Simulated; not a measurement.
# Pd2Mn2, PBE with spin-orbit coupling: a self-consistent calculation at fixed positions

Program: an electronic-structure code (development build), plane waves with its own PAW datasets. The cell is a known structure type with other elements put in, at an estimated volume, with no exact symmetry. It was generated, and needn't be a real material.

## Input

Lengths are in Å, energies in eV and positions fractional. Keys for the starting density, mixing and convergence are left out.

```yaml
crystal:
  lattice:
    - [3.101505, 0.018133, 0.082135]
    - [0.036266, 6.368148, 0.051418]
    - [0.082135, 0.025709, 3.134692]
  atoms:
    - { symbol: Pd, position: [0.56789, 0.2389, 0.565372] }
    - { symbol: Mn, position: [0.893982, 0.4714475, 0.00447], spin: 4.02, spin_axis: [0.0, 0.0, 1.0] }
    - { symbol: Pd, position: [0.56789, 0.7389, 0.565372] }
    - { symbol: Mn, position: [0.893982, 0.9714475, 0.00447], spin: 4.02, spin_axis: [1.0, 0.0, 0.0] }
kpoints:
  mp_grid: { grid: [6, 3, 6], shift: [0.5, 0.5, 0.5] }
magnetization:
  noncollinear: true
  spin_orbit: true
scf:
  occupations: { method: fermi_dirac, width: 0.1248 }
hamiltonian:
  pseudopotentials: { kind: paw_fr }
  xc: pbe
basis:
  ecutwfc: 420
```

## Result

The moments were held by a constraint that the input above leaves out: spin_locking {"lock_directions": true}.

- Free energy: -21747.0224 eV per cell, -5436.7556 eV per atom (its zero depends on the PAW datasets)
- Energy extrapolated to zero smearing: -21746.9550 eV per cell
- Valence electrons: 66
- k-points at the start of the run: 108
- Spin: spinor wavefunctions
- Total spin moment of the cell: about (4.3, 0.0, 4.3) μB

Electrons near each atom are the smooth valence density's integral over a sphere (radii in Å: Pd 1.40, Mn 1.40). The spheres may overlap, only waves up to 11 Å⁻¹ are summed, and the values aren't ionic charges. The spin moments are the program's own, under a smooth weight round each atom that overlaps its neighbours', so an atom can show some of a neighbour's spin and they needn't add up to the total.

| Atom | Electrons | Spin moment (x, y, z), μB |
|---|---|---|
| Pd 1 | 17.48 | 0.16, 0.00, 0.25 |
| Mn 2 | 14.49 | 0.01, 0.00, 3.52 |
| Pd 3 | 17.48 | 0.25, 0.00, 0.16 |
| Mn 4 | 14.49 | 3.52, 0.00, 0.01 |

Long-wave Fourier components of the smooth valence density, as its integral over the cell times exp(-iG·r), in electrons:

| h k l | d, Å | Re | Im |
|---|---|---|---|
| 0 2 0 | 3.184 | -4.06 | 4.17 |
| 0 0 1 | 3.131 | -0.84 | 9.05 |
| 1 0 0 | 3.098 | -5.11 | 23.0 |
| 1 0 1 | 2.263 | 25.2 | -2.94 |
| 0 2 1 | 2.250 | 32.5 | 0.79 |
| 1 2 0 | 2.232 | 25.1 | 9.34 |
| 0 2 -1 | 2.215 | 29.8 | 15.1 |
| 1 -2 0 | 2.208 | 30.0 | -4.08 |
| 1 0 -1 | 2.147 | 28.7 | 10.0 |
| 1 2 1 | 1.861 | -2.46 | 20.2 |
| 1 -2 1 | 1.828 | 6.04 | 14.3 |
| 1 -2 -1 | 1.783 | 0.54 | 6.27 |
| 1 2 -1 | 1.777 | -5.44 | 10.0 |
| 0 4 0 | 1.592 | 18.0 | 10.2 |
